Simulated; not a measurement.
# Ca2Ni8Si2, PBE: a self-consistent calculation at fixed positions

Program: an electronic-structure code (development build), plane waves with its own PAW datasets. The cell is a known structure type with other elements put in, at an estimated volume. It was generated, and needn't be a real material.

## Input

Lengths are in Å, energies in eV and positions fractional. Keys for the starting density, mixing and convergence are left out.

```yaml
crystal:
  lattice:
    - [2.621623, 4.540779, 0.0]
    - [-2.621623, 4.540779, 0.0]
    - [0.0, 0.0, 7.083452]
  atoms:
    - { symbol: Ca, position: [0.0, 0.0, 0.5] }
    - { symbol: Ni, position: [0.5, 0.5, 0.2054] }
    - { symbol: Ni, position: [0.5, 0.0, 0.2054] }
    - { symbol: Ni, position: [0.0, 0.5, 0.2054] }
    - { symbol: Ni, position: [0.0, 0.5, 0.7946] }
    - { symbol: Ni, position: [0.5, 0.0, 0.7946] }
    - { symbol: Ni, position: [0.5, 0.5, 0.7946] }
    - { symbol: Ni, position: [0.3333, 0.3334, 0.5] }
    - { symbol: Ni, position: [0.6666, 0.6667, 0.5] }
    - { symbol: Ca, position: [0.0, 0.0, 0.0] }
    - { symbol: Si, position: [0.3333, 0.3334, 0.0] }
    - { symbol: Si, position: [0.6666, 0.6667, 0.0] }
kpoints:
  mp_grid: { grid: [4, 4, 3], shift: [0.0, 0.0, 0.0] }
magnetization:
  spin_polarized: false
scf:
  occupations: { method: gaussian, width: 0.1351 }
  lower_state_search: "off"
hamiltonian:
  pseudopotentials: { kind: paw }
  xc: pbe
basis:
  ecutwfc: 420
```

## Result

- Free energy: -51625.5752 eV per cell, -4302.1313 eV per atom (its zero depends on the PAW datasets)
- Energy extrapolated to zero smearing: -51625.5306 eV per cell
- Valence electrons: 172
- k-points at the start of the run: 14
- Spin: not polarised

Electrons near each atom are the smooth valence density's integral over a sphere (radii in Å: Ca 1.40, Ni 1.38, Si 1.40). The spheres may overlap, only waves up to 11 Å⁻¹ are summed, and the values aren't ionic charges.

| Atom | Electrons |
|---|---|
| Ca 1 | 8.36 |
| Ni 2 | 18.16 |
| Ni 3 | 18.15 |
| Ni 4 | 18.15 |
| Ni 5 | 18.15 |
| Ni 6 | 18.15 |
| Ni 7 | 18.16 |
| Ni 8 | 17.48 |
| Ni 9 | 17.48 |
| Ca 10 | 8.67 |
| Si 11 | 5.06 |
| Si 12 | 5.06 |

Long-wave Fourier components of the smooth valence density, as its integral over the cell times exp(-iG·r), in electrons:

| h k l | d, Å | Re | Im |
|---|---|---|---|
| 0 0 1 | 7.083 | 0.65 | 0.00 |
| 0 1 0 | 4.541 | -34.9 | 0.01 |
| 1 0 0 | 4.541 | -34.9 | -0.01 |
| 1 1 0 | 4.541 | -34.9 | 0.00 |
| 0 1 1 | 3.823 | 4.86 | 0.00 |
| 0 1 -1 | 3.823 | 4.86 | 0.00 |
| 1 0 1 | 3.823 | 4.86 | 0.00 |
| 1 0 -1 | 3.823 | 4.86 | 0.00 |
| 1 1 1 | 3.823 | 4.85 | 0.00 |
| 1 1 -1 | 3.823 | 4.85 | 0.00 |
| 0 0 2 | 3.542 | -28.8 | 0.00 |
| 0 1 2 | 2.793 | 18.8 | 0.00 |
| 0 1 -2 | 2.793 | 18.8 | 0.00 |
| 1 0 2 | 2.793 | 18.8 | 0.00 |

This state isn't known to be the ground state.
